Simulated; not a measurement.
# Ba4Bi2Dy2O12, LDA +U: a self-consistent calculation at fixed positions

Program: an electronic-structure code (development build), plane waves with its own PAW datasets. The cell is a slab in vacuum. It was generated, and needn't be a real material.

## Input

Lengths are in Å, energies in eV and positions fractional. Keys for the starting density, mixing and convergence are left out.

```yaml
crystal:
  lattice:
    - [6.064276, 0.0, 0.0]
    - [-2.969102, -5.393926, 0.0]
    - [0.0, 0.0, 25.80338979]
  atoms:
    - { symbol: Ba, position: [0.273825, 0.700327, 0.32941408] }
    - { symbol: Ba, position: [0.605913, 0.352381, 0.53278942] }
    - { symbol: Ba, position: [0.938416, 0.990335, 0.44474733] }
    - { symbol: Ba, position: [0.316374, 0.710408, 0.63191475] }
    - { symbol: Bi, position: [0.270775, 0.738399, 0.4880653] }
    - { symbol: Bi, position: [0.604013, 0.402534, 0.67058592] }
    - { symbol: Dy, position: [0.609358, 0.348734, 0.3921228], spin: 5.0 }
    - { symbol: Dy, position: [0.947094, 0.059865, 0.577337], spin: -5.0 }
    - { symbol: O, position: [0.772871, 0.184521, 0.34569884] }
    - { symbol: O, position: [0.099418, 0.86345, 0.53278637] }
    - { symbol: O, position: [0.425116, 0.975045, 0.44210473] }
    - { symbol: O, position: [0.809027, 0.720877, 0.63448583] }
    - { symbol: O, position: [0.404542, 0.529822, 0.43731411] }
    - { symbol: O, position: [0.760089, 0.244431, 0.63477421] }
    - { symbol: O, position: [0.821481, 0.732417, 0.33683513] }
    - { symbol: O, position: [0.088881, 0.389704, 0.52815478] }
    - { symbol: O, position: [0.287448, 0.238211, 0.33165341] }
    - { symbol: O, position: [0.579968, 0.878144, 0.53271789] }
    - { symbol: O, position: [0.986427, 0.527839, 0.44202864] }
    - { symbol: O, position: [0.291713, 0.23606, 0.63284533] }
kpoints:
  mp_grid: { grid: [4, 4, 1], shift: [0.0, 0.0, 0.0] }
magnetization:
  spin_polarized: true
scf:
  occupations: { method: fermi_dirac }
hamiltonian:
  pseudopotentials: { kind: paw }
  xc: lda
  hubbard:
    projectors: all-electron-ortho-atomic
    sites: [{ species: Dy, l: f, u_eff: 4.18 }]
efield:
  axis: 3
  dipole_correction: true
  amplitude: 0.15
basis:
  ecutwfc: 420
```

## Result

- Free energy: -74738.7141 eV per cell, -3736.9357 eV per atom (its zero depends on the PAW datasets)
- Energy extrapolated to zero smearing: -74738.6391 eV per cell
- Valence electrons: 182
- k-points at the start of the run: 10
- Spin: collinear
- Total spin moment of the cell: about -2.0 μB

Electrons near each atom are the smooth valence density's integral over a sphere (radii in Å: Ba 1.40, Bi 1.40, Dy 1.40, O 0.95). The spheres may overlap, only waves up to 11 Å⁻¹ are summed, and the values aren't ionic charges. The spin moments are the program's own, from other spheres that don't overlap.

| Atom | Electrons | Spin moment, μB |
|---|---|---|
| Ba 1 | 7.26 | 0.01 |
| Ba 2 | 7.34 | 0.00 |
| Ba 3 | 7.33 | 0.00 |
| Ba 4 | 7.30 | 0.00 |
| Bi 5 | 14.07 | 0.00 |
| Bi 6 | 13.60 | 0.00 |
| Dy 7 | 17.91 | 4.82 |
| Dy 8 | 17.95 | -4.84 |
| O 9 | 5.44 | -0.47 |
| O 10 | 5.75 | 0.00 |
| O 11 | 5.85 | 0.00 |
| O 12 | 5.66 | 0.00 |
| O 13 | 5.54 | -0.04 |
| O 14 | 5.70 | 0.00 |
| O 15 | 5.32 | -0.74 |
| O 16 | 5.63 | 0.00 |
| O 17 | 5.34 | -0.72 |
| O 18 | 5.69 | 0.00 |
| O 19 | 5.65 | -0.01 |
| O 20 | 5.70 | 0.00 |

Long-wave Fourier components of the smooth valence density, as its integral over the cell times exp(-iG·r), in electrons:

| h k l | d, Å | Re | Im |
|---|---|---|---|
| 0 0 1 | 25.803 | -141 | 0.91 |
| 0 0 2 | 12.902 | 50.8 | -2.54 |
| 0 0 3 | 8.601 | 20.2 | 3.72 |
| 0 0 4 | 6.451 | -33.3 | -2.35 |
| 0 1 0 | 5.394 | -6.16 | -10.6 |
| 1 0 0 | 5.313 | -7.34 | 7.66 |
| 0 1 1 | 5.280 | 3.03 | 7.93 |
| 0 1 -1 | 5.280 | -3.08 | 1.21 |
| 1 -1 0 | 5.260 | -0.88 | -12.2 |
| 1 0 1 | 5.204 | -4.20 | 2.01 |
| 1 0 -1 | 5.204 | 6.79 | -6.89 |
| 0 0 5 | 5.161 | 5.58 | -1.29 |
| 1 -1 1 | 5.154 | 1.03 | 14.3 |
| 1 -1 -1 | 5.154 | 6.29 | -5.46 |

This state isn't known to be the ground state. An open f shell has many self-consistent states, and a run often ends in a higher one.
